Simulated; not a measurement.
# Ga4Sr4Sn4, PBE: a self-consistent calculation at fixed positions

Program: an electronic-structure code (development build), plane waves with its own PAW datasets. The cell is strained, with displaced atoms. It was generated, and needn't be a real material.

## Input

Lengths are in Å, energies in eV and positions fractional. Keys for the starting density, mixing and convergence are left out.

```yaml
crystal:
  lattice:
    - [4.56627, 0.005991, -0.00061]
    - [-2.277947, 3.934755, -0.003255]
    - [-0.002502, -0.016854, 18.733053]
  atoms:
    - { symbol: Ga, position: [0.372587, 0.669935, 0.171008] }
    - { symbol: Ga, position: [0.679192, 0.378134, 0.655521] }
    - { symbol: Ga, position: [0.368881, 0.732961, 0.34042] }
    - { symbol: Ga, position: [0.648008, 0.320632, 0.850972] }
    - { symbol: Sr, position: [0.964307, 0.986777, 0.995333] }
    - { symbol: Sr, position: [0.002903, 0.0716, 0.497905] }
    - { symbol: Sn, position: [0.412493, 0.710298, 0.627103] }
    - { symbol: Sn, position: [0.607526, 0.321745, 0.115327] }
    - { symbol: Sn, position: [0.315693, 0.645765, 0.889722] }
    - { symbol: Sn, position: [0.633756, 0.362352, 0.374635] }
    - { symbol: Sr, position: [0.984608, 0.963417, 0.248738] }
    - { symbol: Sr, position: [0.984418, 0.987457, 0.752266] }
kpoints:
  mp_grid: { grid: [5, 5, 1], shift: [0.0, 0.5, 0.0] }
magnetization:
  spin_polarized: false
scf:
  occupations: { method: fermi_dirac }
  lower_state_search: "off"
hamiltonian:
  pseudopotentials: { kind: paw }
  xc: pbe
basis:
  ecutwfc: 420
```

## Result

- Free energy: -53410.7757 eV per cell, -4450.8980 eV per atom (its zero depends on the PAW datasets)
- Energy extrapolated to zero smearing: -53410.7250 eV per cell
- Valence electrons: 148
- k-points at the start of the run: 13
- Spin: not polarised

Electrons near each atom are the smooth valence density's integral over a sphere (radii in Å: Ga 1.40, Sr 1.40, Sn 1.40). The spheres may overlap, only waves up to 11 Å⁻¹ are summed, and the values aren't ionic charges.

| Atom | Electrons |
|---|---|
| Ga 1 | 12.04 |
| Ga 2 | 12.08 |
| Ga 3 | 12.06 |
| Ga 4 | 12.00 |
| Sr 5 | 8.05 |
| Sr 6 | 7.98 |
| Sn 7 | 12.41 |
| Sn 8 | 12.34 |
| Sn 9 | 12.37 |
| Sn 10 | 12.40 |
| Sr 11 | 8.16 |
| Sr 12 | 8.11 |

Long-wave Fourier components of the smooth valence density, as its integral over the cell times exp(-iG·r), in electrons:

| h k l | d, Å | Re | Im |
|---|---|---|---|
| 0 0 1 | 18.733 | 1.45 | -1.21 |
| 0 0 2 | 9.367 | -16.9 | 1.93 |
| 0 0 3 | 6.244 | 4.51 | 6.39 |
| 0 0 4 | 4.683 | -43.4 | 5.85 |
| 1 0 0 | 3.955 | -28.0 | 4.37 |
| 1 -1 0 | 3.946 | -5.93 | 0.01 |
| 0 1 0 | 3.938 | -14.2 | 3.60 |
| 1 0 -1 | 3.870 | 9.34 | -7.10 |
| 1 0 1 | 3.869 | -7.52 | 2.53 |
| 1 -1 1 | 3.862 | 3.45 | -2.09 |
| 1 -1 -1 | 3.861 | -4.57 | -0.49 |
| 0 1 -1 | 3.855 | -8.80 | 0.74 |
| 0 1 1 | 3.852 | 6.53 | -4.05 |
| 0 0 5 | 3.747 | -2.79 | -0.89 |

This state isn't known to be the ground state.
